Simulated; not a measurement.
# Nb6P6S6Ir4As8, PBE: a self-consistent calculation at fixed positions

Program: an electronic-structure code (development build), plane waves with its own PAW datasets. The cell is a stack of two films. It was generated, and needn't be a real material.

## Input

Lengths are in Å, energies in eV and positions fractional. Keys for the starting density, mixing and convergence are left out.

```yaml
crystal:
  lattice:
    - [3.340071, -0.015677, 0.004544]
    - [0.858305, 6.509846, 0.052314]
    - [0.034993, 0.201767, 24.449274]
  atoms:
    - { symbol: Nb, position: [0.330277, 0.744684, 0.122243] }
    - { symbol: Nb, position: [0.471985, 0.471153, 0.309074] }
    - { symbol: Nb, position: [0.637708, 0.208766, 0.498874] }
    - { symbol: Nb, position: [0.55494, 0.332111, 0.071198] }
    - { symbol: Nb, position: [0.685153, 0.064569, 0.260352] }
    - { symbol: Nb, position: [0.824306, 0.788402, 0.455158] }
    - { symbol: P, position: [0.930294, 0.607016, 0.047147] }
    - { symbol: P, position: [0.042432, 0.32837, 0.232207] }
    - { symbol: P, position: [0.198028, 0.063357, 0.427266] }
    - { symbol: P, position: [0.993165, 0.455915, 0.1442] }
    - { symbol: P, position: [0.100586, 0.209573, 0.341063] }
    - { symbol: P, position: [0.23948, 0.928494, 0.524147] }
    - { symbol: S, position: [0.192944, 0.047872, 0.035848] }
    - { symbol: S, position: [0.312102, 0.784587, 0.232348] }
    - { symbol: S, position: [0.466518, 0.494356, 0.422495] }
    - { symbol: S, position: [0.718042, 0.031713, 0.147386] }
    - { symbol: S, position: [0.806212, 0.781593, 0.33834] }
    - { symbol: S, position: [0.932989, 0.509996, 0.529792] }
    - { symbol: Ir, position: [0.513421, 0.54452, 0.700507] }
    - { symbol: Ir, position: [0.520863, 0.53693, 0.902278] }
    - { symbol: Ir, position: [0.032939, 0.0365, 0.597038] }
    - { symbol: Ir, position: [0.038605, 0.041187, 0.801753] }
    - { symbol: As, position: [0.507322, 0.906889, 0.738796] }
    - { symbol: As, position: [0.52613, 0.901184, 0.936597] }
    - { symbol: As, position: [0.526223, 0.1851, 0.668742] }
    - { symbol: As, position: [0.528734, 0.173544, 0.870076] }
    - { symbol: As, position: [0.019737, 0.66743, 0.634005] }
    - { symbol: As, position: [0.024855, 0.678858, 0.834134] }
    - { symbol: As, position: [0.024432, 0.428514, 0.765654] }
    - { symbol: As, position: [0.023891, 0.397028, 0.965615] }
kpoints:
  mp_grid: { grid: [5, 3, 1], shift: [0.0, 0.5, 0.5] }
magnetization:
  spin_polarized: false
scf:
  occupations: { method: fermi_dirac }
  lower_state_search: "off"
hamiltonian:
  pseudopotentials: { kind: paw }
  xc: pbe
basis:
  ecutwfc: 420
```

## Result

- Free energy: -123860.7795 eV per cell, -4128.6926 eV per atom (its zero depends on the PAW datasets)
- Energy extrapolated to zero smearing: -123860.5441 eV per cell
- Valence electrons: 332
- k-points at the start of the run: 8
- Spin: not polarised

Electrons near each atom are the smooth valence density's integral over a sphere (radii in Å: Nb 1.40, P 1.39, S 1.32, Ir 1.40, As 1.40). The spheres may overlap, only waves up to 11 Å⁻¹ are summed, and the values aren't ionic charges.

| Atom | Electrons |
|---|---|
| Nb 1 | 11.40 |
| Nb 2 | 11.37 |
| Nb 3 | 11.44 |
| Nb 4 | 11.48 |
| Nb 5 | 11.47 |
| Nb 6 | 11.49 |
| P 7 | 4.86 |
| P 8 | 4.89 |
| P 9 | 4.89 |
| P 10 | 4.91 |
| P 11 | 4.79 |
| P 12 | 5.67 |
| S 13 | 5.24 |
| S 14 | 5.38 |
| S 15 | 5.34 |
| S 16 | 5.36 |
| S 17 | 5.30 |
| S 18 | 5.32 |
| Ir 19 | 16.29 |
| Ir 20 | 16.20 |
| Ir 21 | 16.24 |
| Ir 22 | 16.19 |
| As 23 | 14.32 |
| As 24 | 13.89 |
| As 25 | 14.11 |
| As 26 | 14.25 |
| As 27 | 14.08 |
| As 28 | 14.30 |
| As 29 | 14.35 |
| As 30 | 14.21 |

Long-wave Fourier components of the smooth valence density, as its integral over the cell times exp(-iG·r), in electrons:

| h k l | d, Å | Re | Im |
|---|---|---|---|
| 0 0 1 | 24.447 | 11.7 | 60.4 |
| 0 0 2 | 12.223 | -20.6 | 9.68 |
| 0 0 3 | 8.149 | -2.12 | 3.62 |
| 0 1 0 | 6.513 | -1.39 | -2.02 |
| 0 1 1 | 6.319 | -20.5 | -2.48 |
| 0 1 -1 | 6.269 | -14.8 | -3.47 |
| 0 0 4 | 6.112 | -2.65 | 5.26 |
| 0 1 2 | 5.787 | -0.93 | -12.3 |
| 0 1 -2 | 5.710 | -2.20 | 2.25 |
| 0 1 3 | 5.128 | -14.5 | 3.18 |
| 0 1 -3 | 5.048 | -28.5 | -18.9 |
| 0 0 5 | 4.889 | -34.5 | -12.1 |
| 0 1 4 | 4.493 | -8.89 | -28.2 |
| 0 1 -4 | 4.421 | 18.9 | -3.92 |

This state isn't known to be the ground state.
